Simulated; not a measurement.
# PbF3, r2SCAN: a self-consistent calculation at fixed positions

Program: an electronic-structure code (development build), plane waves with its own PAW datasets. The system is an isolated atom, molecule or cluster in a periodic box.

## Input

Lengths are in Å, energies in eV and positions fractional. Keys for the starting density, mixing and convergence are left out.

```yaml
crystal:
  lattice:
    - [13.730537, 0.0, 0.0]
    - [0.0, 13.437658, 0.0]
    - [0.0, 0.0, 10.871782]
  atoms:
    - { symbol: Pb, position: [0.496294741, 0.530016455, 0.487902699] }
    - { symbol: F, position: [0.377761646, 0.614004879, 0.480298878] }
    - { symbol: F, position: [0.622238354, 0.602534043, 0.522905256] }
    - { symbol: F, position: [0.495510441, 0.385995121, 0.477094744] }
kpoints:
  mp_grid: { grid: [1, 1, 1], shift: [0.0, 0.0, 0.0] }
magnetization:
  spin_polarized: false
scf:
  occupations: { method: fermi_dirac }
  lower_state_search: "off"
hamiltonian:
  pseudopotentials: { kind: paw }
  xc: r2scan
total_charge: 1
basis:
  ecutwfc: 500
```

## Result

- Free energy: -14338.6407 eV per cell, -3584.6602 eV per atom (its zero depends on the PAW datasets)
- Energy extrapolated to zero smearing: -14338.6407 eV per cell
- Valence electrons: 34
- k-points at the start of the run: 1
- Spin: not polarised

Electrons near each atom are the smooth valence density's integral over a sphere (radii in Å: Pb 1.40, F 0.96). The spheres may overlap, only waves up to 11 Å⁻¹ are summed, and the values aren't ionic charges.

| Atom | Electrons |
|---|---|
| Pb 1 | 12.03 |
| F 2 | 6.60 |
| F 3 | 6.58 |
| F 4 | 6.62 |

Long-wave Fourier components of the smooth valence density, as its integral over the cell times exp(-iG·r), in electrons:

| h k l | d, Å | Re | Im |
|---|---|---|---|
| 1 0 0 | 13.730 | -29.4 | -0.47 |
| 0 1 0 | 13.438 | -28.2 | 6.53 |
| 0 0 1 | 10.872 | -32.8 | -1.77 |
| 1 1 0 | 9.604 | 24.8 | -3.78 |
| 1 -1 0 | 9.604 | 24.4 | 4.16 |
| 1 0 1 | 8.523 | 27.0 | 2.23 |
| 1 0 -1 | 8.523 | 29.7 | -1.30 |
| 0 1 1 | 8.452 | 26.7 | -4.85 |
| 0 1 -1 | 8.452 | 27.7 | -7.77 |
| 1 1 1 | 7.198 | -22.4 | 1.39 |
| 1 1 -1 | 7.198 | -25.5 | 5.88 |
| 1 -1 1 | 7.198 | -23.0 | -4.71 |
| 1 -1 -1 | 7.198 | -24.1 | -3.32 |
| 2 0 0 | 6.865 | 18.4 | 0.89 |

This state isn't known to be the ground state.
